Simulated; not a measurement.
# Cd2Ge2S4Br2, r2SCAN with spin-orbit coupling: a self-consistent calculation at fixed positions

Program: an electronic-structure code (development build), plane waves with its own PAW datasets. The cell is a known structure type with other elements put in, then strained and with its atoms displaced. It was generated, and needn't be a real material.

## Input

Lengths are in Å, energies in eV and positions fractional. Keys for the starting density, mixing and convergence are left out.

```yaml
crystal:
  lattice:
    - [-0.015037, 3.926009, 0.04243]
    - [6.258504, -1.987739, -0.05846]
    - [0.221423, -0.106246, -9.973365]
  atoms:
    - { symbol: Cd, position: [0.988349, 0.986979, 0.522706] }
    - { symbol: Ge, position: [0.327305, 0.613803, 0.800455] }
    - { symbol: Ge, position: [0.663515, 0.369349, 0.198774] }
    - { symbol: S, position: [0.931674, 0.896002, 0.753243] }
    - { symbol: S, position: [0.081146, 0.161135, 0.245989] }
    - { symbol: Br, position: [0.385574, 0.713531, 0.404559] }
    - { symbol: Br, position: [0.600244, 0.240297, 0.558439] }
    - { symbol: S, position: [0.367019, 0.742739, 0.050503] }
    - { symbol: S, position: [0.607751, 0.296552, 0.95023] }
    - { symbol: Cd, position: [0.024673, 0.029749, 0.989362] }
kpoints:
  mp_grid: { grid: [5, 3, 2], shift: [0.0, 0.0, 0.0] }
magnetization:
  noncollinear: true
  spin_orbit: true
scf:
  occupations: { method: gaussian, width: 0.0557 }
hamiltonian:
  pseudopotentials: { kind: paw_fr }
  xc: r2scan
basis:
  ecutwfc: 500
```

## Result

- Free energy: -34324.0707 eV per cell, -3432.4071 eV per atom (its zero depends on the PAW datasets)
- Energy extrapolated to zero smearing: -34324.0642 eV per cell
- Valence electrons: 106
- k-points at the start of the run: 16
- Spin: spinor wavefunctions, with every site's spin moment under 0.01 μB

Electrons near each atom are the smooth valence density's integral over a sphere (radii in Å: Cd 1.40, Ge 1.40, S 1.32, Br 1.40). The spheres may overlap, only waves up to 11 Å⁻¹ are summed, and the values aren't ionic charges.

| Atom | Electrons |
|---|---|
| Cd 1 | 18.79 |
| Ge 2 | 12.39 |
| Ge 3 | 12.60 |
| S 4 | 5.36 |
| S 5 | 5.27 |
| Br 6 | 6.05 |
| Br 7 | 6.18 |
| S 8 | 5.11 |
| S 9 | 5.23 |
| Cd 10 | 18.74 |

Long-wave Fourier components of the smooth valence density, as its integral over the cell times exp(-iG·r), in electrons:

| h k l | d, Å | Re | Im |
|---|---|---|---|
| 0 0 1 | 9.970 | 7.96 | 2.68 |
| 0 1 0 | 6.248 | 21.4 | -3.82 |
| 0 1 1 | 5.363 | -20.9 | 0.36 |
| 0 1 -1 | 5.229 | 8.62 | -8.50 |
| 0 0 2 | 4.985 | 18.2 | -1.32 |
| 0 1 2 | 3.951 | 25.5 | -6.08 |
| 0 1 -2 | 3.845 | 46.8 | 2.52 |
| 1 -1 0 | 3.753 | 23.3 | 1.08 |
| 1 0 0 | 3.737 | 14.6 | -2.49 |
| 1 -1 -1 | 3.546 | 11.1 | -4.49 |
| 1 0 -1 | 3.513 | -13.0 | -7.89 |
| 1 0 1 | 3.486 | 8.07 | 0.30 |
| 1 -1 1 | 3.479 | -13.3 | 4.18 |
| 0 0 3 | 3.323 | -13.0 | 8.24 |

A later search on this cell and these settings reached a state 1.9 meV per atom lower, so the state above isn't the ground state.
